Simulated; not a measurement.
# La2Pd4Si4, a composed functional: a self-consistent calculation at fixed positions

Program: an electronic-structure code (development build), plane waves with its own PAW datasets. The cell is strained, with displaced atoms. It was generated, and needn't be a real material.

## Input

Lengths are in Å, energies in eV and positions fractional. Keys for the starting density, mixing and convergence are left out.

```yaml
crystal:
  lattice:
    - [-2.19978, 6.535427, 4.958794]
    - [4.335203, 0.003797, -0.032846]
    - [2.207373, 2.15546, -4.925561]
  atoms:
    - { symbol: La, position: [0.005985, 0.062849, 0.990423] }
    - { symbol: La, position: [0.524699, 0.017279, 0.5137] }
    - { symbol: Pd, position: [0.390332, 0.247559, 0.862424] }
    - { symbol: Pd, position: [0.890595, 0.23666, 0.379496] }
    - { symbol: Pd, position: [0.139643, 0.737098, 0.643336] }
    - { symbol: Pd, position: [0.629416, 0.689314, 0.152884] }
    - { symbol: Si, position: [0.187064, 0.367471, 0.44214] }
    - { symbol: Si, position: [0.686019, 0.348168, 0.944857] }
    - { symbol: Si, position: [0.316929, 0.646687, 0.081601] }
    - { symbol: Si, position: [0.81883, 0.599532, 0.58513] }
kpoints:
  mp_grid: { grid: [3, 5, 4], shift: [0.0, 0.0, 0.5] }
magnetization:
  spin_polarized: false
scf:
  occupations: { method: fermi_dirac }
  lower_state_search: "off"
hamiltonian:
  pseudopotentials: { kind: paw }
  xc:
    exchange: { pbe: { weight: 1.0, kappa: 1.167, mu: 0.1664 } }
    correlation: { pbe: { weight: 1.0, beta: 0.0433 } }
basis:
  ecutwfc: 420
```

## Result

- Free energy: -42735.5706 eV per cell, -4273.5571 eV per atom (its zero depends on the PAW datasets)
- Energy extrapolated to zero smearing: -42735.4873 eV per cell
- Valence electrons: 110
- k-points at the start of the run: 30
- Spin: not polarised

Electrons near each atom are the smooth valence density's integral over a sphere (radii in Å: La 1.40, Pd 1.40, Si 1.40). The spheres may overlap, only waves up to 11 Å⁻¹ are summed, and the values aren't ionic charges.

| Atom | Electrons |
|---|---|
| La 1 | 8.24 |
| La 2 | 8.23 |
| Pd 3 | 17.51 |
| Pd 4 | 17.49 |
| Pd 5 | 17.48 |
| Pd 6 | 17.49 |
| Si 7 | 3.62 |
| Si 8 | 3.62 |
| Si 9 | 3.51 |
| Si 10 | 3.54 |

Long-wave Fourier components of the smooth valence density, as the integral over the cell of the density times exp(-iG·r), in electrons:

| h k l | d, Å | Re | Im |
|---|---|---|---|
| 1 0 0 | 7.972 | -0.67 | 0.34 |
| 0 0 1 | 5.214 | -1.89 | 1.72 |
| 1 0 -1 | 4.917 | -45.4 | -0.07 |
| 1 -1 -1 | 3.989 | 4.93 | 1.95 |
| 2 0 0 | 3.986 | 8.33 | -2.39 |
| 1 0 1 | 3.963 | 9.47 | -1.19 |
| 0 1 0 | 3.944 | 1.14 | -4.28 |
| 0 1 1 | 3.816 | -1.68 | 1.81 |
| 1 -1 0 | 3.791 | 1.21 | -0.11 |
| 2 0 -1 | 3.594 | 2.56 | 1.06 |
| 2 -1 -1 | 3.362 | -0.77 | 3.46 |
| 1 1 0 | 3.325 | 4.29 | -3.04 |
| 1 1 1 | 3.072 | -35.0 | -3.18 |
| 2 -1 0 | 3.066 | -32.8 | 14.0 |

This state isn't known to be the ground state.
